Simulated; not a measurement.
# Pd3S8P2, PBE: a self-consistent calculation at fixed positions

Program: an electronic-structure code (development build), plane waves with its own PAW datasets. The cell matches entry 1527147 of the Crystallography Open Database, at 1.037 times its volume per atom.

## Input

Lengths are in Å, energies in eV and positions fractional. Keys for the starting density, mixing and convergence are left out.

```yaml
crystal:
  lattice:
    - [6.920265, 0.0, 0.0]
    - [-3.460133, 5.993126, 0.0]
    - [0.0, 0.0, 7.328233]
  atoms:
    - { symbol: Pd, position: [0.5, 0.0, 0.0] }
    - { symbol: Pd, position: [0.0, 0.5, 0.0] }
    - { symbol: Pd, position: [0.5, 0.5, 0.0] }
    - { symbol: S, position: [0.174, 0.826, 0.177] }
    - { symbol: S, position: [0.174, 0.348, 0.177] }
    - { symbol: S, position: [0.652, 0.826, 0.177] }
    - { symbol: S, position: [0.826, 0.174, 0.823] }
    - { symbol: S, position: [0.348, 0.174, 0.823] }
    - { symbol: S, position: [0.826, 0.652, 0.823] }
    - { symbol: P, position: [0.3333, 0.6667, 0.3] }
    - { symbol: P, position: [0.6667, 0.3333, 0.7] }
    - { symbol: S, position: [0.3333, 0.6667, 0.58] }
    - { symbol: S, position: [0.6667, 0.3333, 0.42] }
kpoints:
  mp_grid: { grid: [3, 3, 3], shift: [0.0, 0.0, 0.5] }
magnetization:
  spin_polarized: false
scf:
  occupations: { method: fermi_dirac }
  lower_state_search: "off"
hamiltonian:
  pseudopotentials: { kind: paw }
  xc: pbe
basis:
  ecutwfc: 420
```

## Result

- Free energy: -29649.8445 eV per cell, -2280.7573 eV per atom (its zero depends on the PAW datasets)
- Energy extrapolated to zero smearing: -29649.8431 eV per cell
- Valence electrons: 112
- k-points at the start of the run: 10
- Spin: not polarised

Electrons near each atom are the smooth valence density's integral over a sphere (radii in Å: Pd 1.40, S 1.32, P 1.39). The spheres may overlap, only waves up to 11 Å⁻¹ are summed, and the values aren't ionic charges.

| Atom | Electrons |
|---|---|
| Pd 1 | 17.51 |
| Pd 2 | 17.51 |
| Pd 3 | 17.51 |
| S 4 | 5.48 |
| S 5 | 5.48 |
| S 6 | 5.48 |
| S 7 | 5.48 |
| S 8 | 5.48 |
| S 9 | 5.48 |
| P 10 | 5.36 |
| P 11 | 5.36 |
| S 12 | 5.30 |
| S 13 | 5.30 |

Long-wave Fourier components of the smooth valence density, as its integral over the cell times exp(-iG·r), in electrons:

| h k l | d, Å | Re | Im |
|---|---|---|---|
| 0 0 1 | 7.328 | 51.5 | 0.00 |
| 1 -1 0 | 5.993 | -21.4 | 0.00 |
| 0 1 0 | 5.993 | -21.4 | 0.00 |
| 1 0 0 | 5.993 | -21.4 | 0.00 |
| 1 -1 1 | 4.639 | -0.24 | 0.00 |
| 1 -1 -1 | 4.639 | -17.6 | 0.00 |
| 0 1 1 | 4.639 | -0.25 | 0.00 |
| 0 1 -1 | 4.639 | -17.6 | 0.00 |
| 1 0 1 | 4.639 | -17.6 | 0.00 |
| 1 0 -1 | 4.639 | -0.25 | 0.00 |
| 0 0 2 | 3.664 | 27.7 | 0.00 |
| 1 -2 0 | 3.460 | -8.39 | 0.00 |
| 2 -1 0 | 3.460 | -8.39 | 0.00 |
| 1 1 0 | 3.460 | -8.39 | 0.00 |

This state isn't known to be the ground state.
